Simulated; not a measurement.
# Na6P2S8, a composed functional: a self-consistent calculation at fixed positions

Program: an electronic-structure code (development build), plane waves with its own PAW datasets. The cell is strained, with displaced atoms. It was generated, and needn't be a real material.

## Input

Lengths are in Å, energies in eV and positions fractional. Keys for the starting density, mixing and convergence are left out.

```yaml
crystal:
  lattice:
    - [7.151669, -0.252625, 0.207827]
    - [-0.252625, 6.993012, 0.025827]
    - [0.211545, 0.026289, 7.213518]
  atoms:
    - { symbol: Na, position: [0.020307, 0.494843, 0.442064] }
    - { symbol: Na, position: [0.488227, 0.002005, 0.572326] }
    - { symbol: Na, position: [0.492085, 0.012298, 0.065754] }
    - { symbol: Na, position: [0.000936, 0.501515, 0.939091] }
    - { symbol: Na, position: [0.00909, 0.016173, 0.016653] }
    - { symbol: Na, position: [0.519848, 0.509065, 0.494157] }
    - { symbol: P, position: [0.01391, 0.987067, 0.532873] }
    - { symbol: P, position: [0.485149, 0.501629, 0.989008] }
    - { symbol: S, position: [0.308277, 0.344175, 0.160736] }
    - { symbol: S, position: [0.335315, 0.686952, 0.831773] }
    - { symbol: S, position: [0.659549, 0.660397, 0.156086] }
    - { symbol: S, position: [0.652829, 0.322986, 0.812394] }
    - { symbol: S, position: [0.7923, 0.162961, 0.340301] }
    - { symbol: S, position: [0.854312, 0.813903, 0.648086] }
    - { symbol: S, position: [0.171062, 0.858476, 0.331771] }
    - { symbol: S, position: [0.185087, 0.159234, 0.630346] }
kpoints:
  mp_grid: { grid: [3, 3, 3], shift: [0.0, 0.0, 0.0] }
magnetization:
  spin_polarized: false
scf:
  occupations: { method: fermi_dirac }
  lower_state_search: "off"
hamiltonian:
  pseudopotentials: { kind: paw }
  xc: { exchange: r2scan, correlation: pbe }
basis:
  ecutwfc: 500
```

## Result

- Free energy: -17711.6523 eV per cell, -1106.9783 eV per atom (its zero depends on the PAW datasets)
- Energy extrapolated to zero smearing: -17711.6523 eV per cell
- Valence electrons: 112
- k-points at the start of the run: 14
- Spin: not polarised

Electrons near each atom are the smooth valence density's integral over a sphere (radii in Å: Na 1.40, P 1.39, S 1.32). The spheres may overlap, only waves up to 11 Å⁻¹ are summed, and the values aren't ionic charges.

| Atom | Electrons |
|---|---|
| Na 1 | 8.21 |
| Na 2 | 8.29 |
| Na 3 | 8.21 |
| Na 4 | 8.20 |
| Na 5 | 8.16 |
| Na 6 | 8.19 |
| P 7 | 6.15 |
| P 8 | 5.41 |
| S 9 | 5.56 |
| S 10 | 5.45 |
| S 11 | 5.48 |
| S 12 | 5.38 |
| S 13 | 5.23 |
| S 14 | 5.83 |
| S 15 | 5.54 |
| S 16 | 5.78 |

Long-wave Fourier components of the smooth valence density, as its integral over the cell times exp(-iG·r), in electrons:

| h k l | d, Å | Re | Im |
|---|---|---|---|
| 0 0 1 | 7.204 | -1.74 | -0.21 |
| 1 0 0 | 7.129 | -1.26 | -3.08 |
| 0 1 0 | 6.979 | 0.85 | -0.77 |
| 1 0 1 | 5.223 | -0.65 | -1.40 |
| 1 -1 0 | 5.176 | -0.76 | -2.98 |
| 0 1 1 | 5.039 | -1.89 | -0.95 |
| 0 1 -1 | 4.987 | 0.41 | 0.03 |
| 1 0 -1 | 4.925 | 0.09 | -0.08 |
| 1 1 0 | 4.817 | -0.75 | -1.49 |
| 1 -1 1 | 4.275 | 1.85 | 0.74 |
| 1 -1 -1 | 4.136 | -2.56 | 3.76 |
| 1 1 1 | 4.094 | -0.41 | -0.11 |
| 1 1 -1 | 3.920 | -0.22 | 0.31 |
| 0 0 2 | 3.602 | 26.3 | -4.29 |

This state isn't known to be the ground state.
